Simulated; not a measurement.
# Sb2Pt2Zn2, r2SCAN: a self-consistent calculation at fixed positions

Program: an electronic-structure code (development build), plane waves with its own PAW datasets. The cell is a known structure type with other elements put in, then strained and with its atoms displaced. It was generated, and needn't be a real material.

## Input

Lengths are in Å, energies in eV and positions fractional. Keys for the starting density, mixing and convergence are left out.

```yaml
crystal:
  lattice:
    - [4.650234, 0.005008, -0.034778]
    - [-2.32078, 4.086541, 0.045381]
    - [-0.044807, 0.041642, 6.053002]
  atoms:
    - { symbol: Sb, position: [0.319784, 0.65944, 0.74723] }
    - { symbol: Sb, position: [0.661703, 0.329921, 0.248005] }
    - { symbol: Pt, position: [0.342981, 0.685848, 0.260643] }
    - { symbol: Pt, position: [0.675195, 0.348049, 0.755311] }
    - { symbol: Zn, position: [0.977811, 0.989592, 0.99282] }
    - { symbol: Zn, position: [0.998888, 0.991406, 0.495547] }
kpoints:
  mp_grid: { grid: [5, 5, 3], shift: [0.5, 0.5, 0.0] }
magnetization:
  spin_polarized: false
scf:
  occupations: { method: methfessel_paxton, width: 0.1098 }
  lower_state_search: "off"
hamiltonian:
  pseudopotentials: { kind: paw }
  xc: r2scan
basis:
  ecutwfc: 500
```

## Result

- Free energy: -44722.9578 eV per cell, -7453.8263 eV per atom (its zero depends on the PAW datasets)
- Energy extrapolated to zero smearing: -44722.9574 eV per cell
- Valence electrons: 90
- k-points at the start of the run: 38
- Spin: not polarised

Electrons near each atom are the smooth valence density's integral over a sphere (radii in Å: Sb 1.40, Pt 1.40, Zn 1.40). The spheres may overlap, only waves up to 11 Å⁻¹ are summed, and the values aren't ionic charges.

| Atom | Electrons |
|---|---|
| Sb 1 | 13.15 |
| Sb 2 | 13.14 |
| Pt 3 | 17.03 |
| Pt 4 | 17.04 |
| Zn 5 | 10.99 |
| Zn 6 | 11.00 |

Long-wave Fourier components of the smooth valence density, as its integral over the cell times exp(-iG·r), in electrons:

| h k l | d, Å | Re | Im |
|---|---|---|---|
| 0 0 1 | 6.052 | -0.60 | 0.21 |
| 0 1 0 | 4.089 | -5.05 | 2.21 |
| 1 0 0 | 4.046 | -4.77 | 1.59 |
| 1 -1 0 | 4.038 | -5.68 | -0.70 |
| 0 1 1 | 3.410 | 4.37 | -3.92 |
| 1 -1 -1 | 3.390 | -3.79 | -0.96 |
| 1 0 -1 | 3.373 | 4.00 | 0.14 |
| 0 1 -1 | 3.367 | -4.12 | 1.44 |
| 1 0 1 | 3.354 | -3.63 | 4.79 |
| 1 -1 1 | 3.329 | 4.25 | 0.56 |
| 0 0 2 | 3.026 | -22.8 | 2.93 |
| 0 1 2 | 2.449 | 30.0 | 0.81 |
| 1 -1 -2 | 2.445 | 31.5 | 0.47 |
| 1 0 -2 | 2.430 | 29.9 | 0.54 |

This state isn't known to be the ground state.
